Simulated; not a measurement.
# PbNi2Y, r2SCAN: a self-consistent calculation at fixed positions

Program: an electronic-structure code (development build), plane waves with its own PAW datasets. The cell is a known structure type with other elements put in, then strained and with its atoms displaced. It was generated, and needn't be a real material.

## Input

Lengths are in Å, energies in eV and positions fractional. Keys for the starting density, mixing and convergence are left out.

```yaml
crystal:
  lattice:
    - [0.075439, 3.446789, 3.219853]
    - [3.409986, 0.036536, 3.258755]
    - [3.38153, 3.457236, 0.064992]
  atoms:
    - { symbol: Pb, position: [0.988211, 0.008964, 0.024966] }
    - { symbol: Ni, position: [0.256402, 0.247227, 0.244875] }
    - { symbol: Ni, position: [0.748734, 0.768752, 0.724448] }
    - { symbol: "Y", position: [0.503399, 0.552938, 0.474221] }
kpoints:
  mp_grid: { grid: [5, 5, 5], shift: [0.5, 0.5, 0.5] }
magnetization:
  spin_polarized: false
scf:
  occupations: { method: fermi_dirac }
  lower_state_search: "off"
hamiltonian:
  pseudopotentials: { kind: paw }
  xc: r2scan
basis:
  ecutwfc: 500
```

## Result

- Free energy: -27471.8626 eV per cell, -6867.9656 eV per atom (its zero depends on the PAW datasets)
- Energy extrapolated to zero smearing: -27471.8156 eV per cell
- Valence electrons: 61
- k-points at the start of the run: 63
- Spin: not polarised

Electrons near each atom are the smooth valence density's integral over a sphere (radii in Å: Pb 1.40, Ni 1.38, Y 1.40). The spheres may overlap, only waves up to 11 Å⁻¹ are summed, and the values aren't ionic charges.

| Atom | Electrons |
|---|---|
| Pb 1 | 12.18 |
| Ni 2 | 17.50 |
| Ni 3 | 17.51 |
| Y 4 | 8.94 |

Long-wave Fourier components of the smooth valence density, as its integral over the cell times exp(-iG·r), in electrons:

| h k l | d, Å | Re | Im |
|---|---|---|---|
| 1 1 1 | 3.913 | 3.32 | 0.03 |
| 0 1 0 | 3.858 | 5.05 | 1.58 |
| 0 0 1 | 3.808 | 0.67 | -2.70 |
| 1 0 0 | 3.795 | 1.88 | 0.84 |
| 1 0 1 | 3.433 | -14.3 | -2.17 |
| 0 1 1 | 3.357 | -14.7 | -4.14 |
| 1 1 0 | 3.206 | -14.8 | 0.03 |
| 1 1 2 | 2.417 | 33.3 | 1.28 |
| 1 -1 0 | 2.384 | 33.1 | 2.70 |
| 1 2 1 | 2.356 | 32.4 | -3.39 |
| 2 1 1 | 2.352 | 32.9 | -0.81 |
| 0 1 -1 | 2.334 | 31.8 | -4.63 |
| 1 0 -1 | 2.283 | 31.7 | -2.07 |
| 2 1 2 | 2.071 | -0.98 | -1.12 |

This state isn't known to be the ground state.
